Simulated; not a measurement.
# Ti2N2Br2, a composed functional +U: a self-consistent calculation at fixed positions

Program: an electronic-structure code (development build), plane waves with its own PAW datasets. The cell is a slab in vacuum. It was generated, and needn't be a real material.

## Input

Lengths are in Å, energies in eV and positions fractional. Keys for the starting density, mixing and convergence are left out.

```yaml
crystal:
  lattice:
    - [3.945418, 0.0, 0.0]
    - [1.7e-05, -8.37045, 0.0]
    - [0.0, 0.0, 18.57956757]
  atoms:
    - { symbol: Ti, position: [0.00952, 0.090017, 0.54143386] }
    - { symbol: Ti, position: [0.49865, 0.91405, 0.45749181] }
    - { symbol: "N", position: [0.98507, 0.964951, 0.46569673] }
    - { symbol: "N", position: [0.522756, 0.039613, 0.5394721] }
    - { symbol: Br, position: [0.98489, 0.310471, 0.45884251] }
    - { symbol: Br, position: [0.48958, 0.66841, 0.54250819] }
kpoints:
  mp_grid: { grid: [5, 2, 1], shift: [0.5, 0.0, 0.0] }
magnetization:
  spin_polarized: false
scf:
  occupations: { method: gaussian, width: 0.0163 }
hamiltonian:
  pseudopotentials: { kind: paw }
  xc: { exchange: r2scan, correlation: pbe }
  hubbard:
    projectors: all-electron-ortho-atomic
    sites: [{ species: Ti, l: d, u_eff: 3.16 }]
efield:
  axis: 3
  dipole_correction: true
basis:
  ecutwfc: 500
```

## Result

- Free energy: -11362.4436 eV per cell, -1893.7406 eV per atom (its zero depends on the PAW datasets)
- Energy extrapolated to zero smearing: -11362.4436 eV per cell
- Valence electrons: 48
- k-points at the start of the run: 6
- Spin: not polarised

Electrons near each atom are the smooth valence density's integral over a sphere (radii in Å: Ti 1.40, N 1.02, Br 1.40). The spheres may overlap, only waves up to 11 Å⁻¹ are summed, and the values aren't ionic charges.

| Atom | Electrons |
|---|---|
| Ti 1 | 11.60 |
| Ti 2 | 11.24 |
| N 3 | 5.10 |
| N 4 | 5.01 |
| Br 5 | 6.16 |
| Br 6 | 6.08 |

Eigenvalues of the Hubbard occupation matrices (for one spin):

- Ti 1 3d: 0.14 0.17 0.19 0.28 0.39
- Ti 2 3d: 0.13 0.17 0.18 0.27 0.40

Long-wave Fourier components of the smooth valence density, as the integral over the cell of the density times exp(-iG·r), in electrons:

| h k l | d, Å | Re | Im |
|---|---|---|---|
| 0 0 1 | 18.580 | -45.7 | 0.17 |
| 0 0 2 | 9.290 | 39.3 | -0.29 |
| 0 1 0 | 8.370 | 22.3 | -0.72 |
| 0 1 1 | 7.632 | -21.1 | 0.55 |
| 0 1 -1 | 7.632 | -21.7 | 0.85 |
| 0 1 2 | 6.218 | 18.1 | -0.36 |
| 0 1 -2 | 6.218 | 19.7 | -0.91 |
| 0 0 3 | 6.193 | -30.2 | 0.34 |
| 0 1 3 | 4.979 | -13.6 | 0.18 |
| 0 1 -3 | 4.979 | -16.6 | 0.88 |
| 0 0 4 | 4.645 | 19.8 | -0.31 |
| 0 2 0 | 4.185 | 9.84 | -1.22 |
| 0 2 1 | 4.083 | -2.98 | 1.33 |
| 0 2 -1 | 4.083 | -16.1 | 0.96 |

This state isn't known to be the ground state.
